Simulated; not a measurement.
# MnKF3, r2SCAN +U: a self-consistent calculation at fixed positions

Program: an electronic-structure code (development build), plane waves with its own PAW datasets. The cell is a known structure type with other elements put in, then strained and with its atoms displaced. It was generated, and needn't be a real material.

## Input

Lengths are in Å, energies in eV and positions fractional. Keys for the starting density, mixing and convergence are left out.

```yaml
crystal:
  lattice:
    - [4.170369, -0.014705, 0.001978]
    - [-0.014705, 4.172733, -0.006644]
    - [0.001978, -0.006644, 4.178771]
  atoms:
    - { symbol: Mn, position: [0.064746, 0.94227, 0.963674] }
    - { symbol: K, position: [0.497389, 0.466602, 0.565011] }
    - { symbol: F, position: [0.507104, 0.966761, 0.921215] }
    - { symbol: F, position: [0.947043, 0.47288, 0.021258] }
    - { symbol: F, position: [0.068086, 0.039332, 0.508194] }
kpoints:
  mp_grid: { grid: [4, 4, 4], shift: [0.0, 0.0, 0.0] }
magnetization:
  spin_polarized: true
scf:
  occupations: { method: fermi_dirac }
hamiltonian:
  pseudopotentials: { kind: paw }
  xc: r2scan
  hubbard: { projectors: atomic, sites: [{ species: Mn, l: d, u_eff: 5.52 }] }
basis:
  ecutwfc: 500
```

## Result

- Free energy: -7880.0969 eV per cell, -1576.0194 eV per atom (its zero depends on the PAW datasets)
- Energy extrapolated to zero smearing: -7880.0969 eV per cell
- Valence electrons: 45
- k-points at the start of the run: 36
- Spin: collinear
- Total spin moment of the cell: about 5.0 μB

Electrons near each atom are the smooth valence density's integral over a sphere (radii in Å: Mn 1.40, K 1.40, F 0.96). The spheres may overlap, only waves up to 11 Å⁻¹ are summed, and the values aren't ionic charges. The spin moments are the program's own, from other spheres that don't overlap.

| Atom | Electrons | Spin moment, μB |
|---|---|---|
| Mn 1 | 14.42 | 3.97 |
| K 2 | 7.87 | 0.00 |
| F 3 | 6.81 | 0.04 |
| F 4 | 6.76 | 0.04 |
| F 5 | 6.78 | 0.04 |

Eigenvalues of the Hubbard occupation matrices (spin up; spin down):

- Mn 1 3d: 0.99 1.00 1.00 1.00 1.00; 0.04 0.04 0.06 0.10 0.13

Long-wave Fourier components of the smooth valence density, as its integral over the cell times exp(-iG·r), in electrons:

| h k l | d, Å | Re | Im |
|---|---|---|---|
| 0 0 1 | 4.179 | 11.2 | 7.74 |
| 0 1 0 | 4.173 | 11.0 | 1.58 |
| 1 0 0 | 4.170 | 9.97 | -5.09 |
| 1 -1 0 | 2.960 | 6.87 | -8.60 |
| 0 1 -1 | 2.957 | 8.81 | 2.14 |
| 1 0 1 | 2.953 | 10.2 | -2.49 |
| 1 0 -1 | 2.950 | 7.81 | 3.35 |
| 0 1 1 | 2.948 | 6.77 | 9.72 |
| 1 1 0 | 2.939 | 9.05 | -6.35 |
| 1 -1 1 | 2.419 | -9.79 | -2.58 |
| 1 -1 -1 | 2.412 | -11.9 | -5.93 |
| 1 1 -1 | 2.406 | -6.89 | -3.25 |
| 1 1 1 | 2.402 | -6.93 | 0.88 |
| 0 0 2 | 2.089 | 19.9 | 3.19 |

This state isn't known to be the ground state.
